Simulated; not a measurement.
# Sb2PrCo2, PBE: a self-consistent calculation at fixed positions

Program: an electronic-structure code (development build), plane waves with its own PAW datasets. The cell is a known structure type with other elements put in, at an estimated volume. It was generated, and needn't be a real material.

## Input

Lengths are in Å, energies in eV and positions fractional. Keys for the starting density, mixing and convergence are left out.

```yaml
crystal:
  lattice:
    - [4.57154499, 0.0, 0.0]
    - [-2.28577249, 3.95907558, 0.0]
    - [0.0, 0.0, 7.41278369]
  atoms:
    - { symbol: Sb, position: [0.6667, 0.3333, 0.24529] }
    - { symbol: Sb, position: [0.3333, 0.6667, 0.75471] }
    - { symbol: Pr, position: [0.0, 0.0, 0.0] }
    - { symbol: Co, position: [0.6667, 0.3333, 0.6317] }
    - { symbol: Co, position: [0.3333, 0.6667, 0.3683] }
kpoints:
  mp_grid: { grid: [5, 5, 3], shift: [0.0, 0.0, 0.0] }
magnetization:
  spin_polarized: true
scf:
  occupations: { method: fermi_dirac }
hamiltonian:
  pseudopotentials: { kind: paw }
  xc: pbe
basis:
  ecutwfc: 420
```

## Result

- Free energy: -30155.9286 eV per cell, -6031.1857 eV per atom (its zero depends on the PAW datasets)
- Energy extrapolated to zero smearing: -30155.7578 eV per cell
- Valence electrons: 77
- k-points at the start of the run: 24
- Spin: collinear
- Total spin moment of the cell: about 6.1 μB

Electrons near each atom are the smooth valence density's integral over a sphere (radii in Å: Sb 1.40, Pr 1.40, Co 1.39). The spheres may overlap, only waves up to 11 Å⁻¹ are summed, and the values aren't ionic charges. The spin moments are the program's own, from other spheres that don't overlap.

| Atom | Electrons | Spin moment, μB |
|---|---|---|
| Sb 1 | 13.17 | 0.01 |
| Sb 2 | 13.17 | 0.01 |
| Pr 3 | 10.44 | 2.21 |
| Co 4 | 16.05 | 1.86 |
| Co 5 | 16.05 | 1.86 |

Long-wave Fourier components of the smooth valence density, as its integral over the cell times exp(-iG·r), in electrons:

| h k l | d, Å | Re | Im |
|---|---|---|---|
| 0 0 1 | 7.413 | -9.90 | 0.00 |
| 0 1 0 | 3.959 | -17.2 | 0.00 |
| 1 0 0 | 3.959 | -17.2 | 0.00 |
| 1 -1 0 | 3.959 | -17.2 | 0.00 |
| 0 0 2 | 3.706 | -15.9 | 0.00 |
| 0 1 1 | 3.492 | 15.4 | 0.00 |
| 0 1 -1 | 3.492 | 15.6 | 0.00 |
| 1 0 1 | 3.492 | 15.6 | 0.00 |
| 1 0 -1 | 3.492 | 15.4 | 0.00 |
| 1 -1 1 | 3.492 | 15.4 | 0.00 |
| 1 -1 -1 | 3.492 | 15.6 | 0.00 |
| 0 1 2 | 2.706 | -7.33 | 0.00 |
| 0 1 -2 | 2.706 | 35.2 | 0.00 |
| 1 0 2 | 2.706 | 35.2 | 0.00 |

This state isn't known to be the ground state. An open f shell has many self-consistent states, and a run often ends in a higher one.
